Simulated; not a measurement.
# CuF6Cs2, PBE: a self-consistent calculation at fixed positions

Program: an electronic-structure code (development build), plane waves with its own PAW datasets. The cell is a known structure type with other elements put in, then strained and with its atoms displaced. It was generated, and needn't be a real material.

## Input

Lengths are in Å, energies in eV and positions fractional. Keys for the starting density, mixing and convergence are left out.

```yaml
crystal:
  lattice:
    - [6.515794, -0.01477, -0.03816]
    - [-3.270688, 5.267191, -0.000317]
    - [-0.03002, -0.01762, 5.09122]
  atoms:
    - { symbol: Cu, position: [0.003001, 0.005245, 0.998965] }
    - { symbol: F, position: [0.277141, 0.147296, 0.223666] }
    - { symbol: F, position: [0.79938, 0.126092, 0.232408] }
    - { symbol: F, position: [0.820915, 0.694787, 0.225111] }
    - { symbol: F, position: [0.174919, 0.320244, 0.765191] }
    - { symbol: F, position: [0.178773, 0.858999, 0.789591] }
    - { symbol: F, position: [0.69284, 0.815424, 0.809765] }
    - { symbol: Cs, position: [0.337607, 0.692269, 0.280736] }
    - { symbol: Cs, position: [0.681806, 0.32178, 0.681135] }
kpoints:
  mp_grid: { grid: [3, 4, 4], shift: [0.5, 0.0, 0.0] }
magnetization:
  spin_polarized: false
scf:
  occupations: { method: gaussian, width: 0.0644 }
  lower_state_search: "off"
hamiltonian:
  pseudopotentials: { kind: paw }
  xc: pbe
total_charge: -1
basis:
  ecutwfc: 420
```

## Result

- Free energy: -22814.6280 eV per cell, -2534.9587 eV per atom (its zero depends on the PAW datasets)
- Energy extrapolated to zero smearing: -22814.6048 eV per cell
- Valence electrons: 80
- k-points at the start of the run: 26
- Spin: not polarised

Electrons near each atom are the smooth valence density's integral over a sphere (radii in Å: Cu 1.40, F 0.96, Cs 1.40). The spheres may overlap, only waves up to 11 Å⁻¹ are summed, and the values aren't ionic charges.

| Atom | Electrons |
|---|---|
| Cu 1 | 18.71 |
| F 2 | 6.65 |
| F 3 | 6.66 |
| F 4 | 6.64 |
| F 5 | 6.63 |
| F 6 | 6.65 |
| F 7 | 6.64 |
| Cs 8 | 6.73 |
| Cs 9 | 6.72 |

Long-wave Fourier components of the smooth valence density, as its integral over the cell times exp(-iG·r), in electrons:

| h k l | d, Å | Re | Im |
|---|---|---|---|
| 1 -1 0 | 5.551 | 21.4 | 0.58 |
| 1 0 0 | 5.527 | 18.6 | 0.12 |
| 0 1 0 | 5.260 | 22.5 | 1.09 |
| 0 0 1 | 5.091 | 20.6 | -0.81 |
| 1 0 -1 | 3.771 | 13.7 | -1.11 |
| 1 -1 -1 | 3.764 | 19.7 | 0.85 |
| 1 -1 1 | 3.740 | 19.2 | 0.73 |
| 1 0 1 | 3.719 | 20.7 | 0.08 |
| 0 1 -1 | 3.671 | 19.1 | 5.07 |
| 0 1 1 | 3.645 | 18.3 | 0.10 |
| 2 -1 0 | 3.258 | 11.3 | -1.55 |
| 1 -2 0 | 3.094 | 9.92 | -1.53 |
| 1 1 0 | 3.082 | 9.50 | -2.07 |
| 2 -2 0 | 2.775 | 4.73 | -0.02 |

This state isn't known to be the ground state.
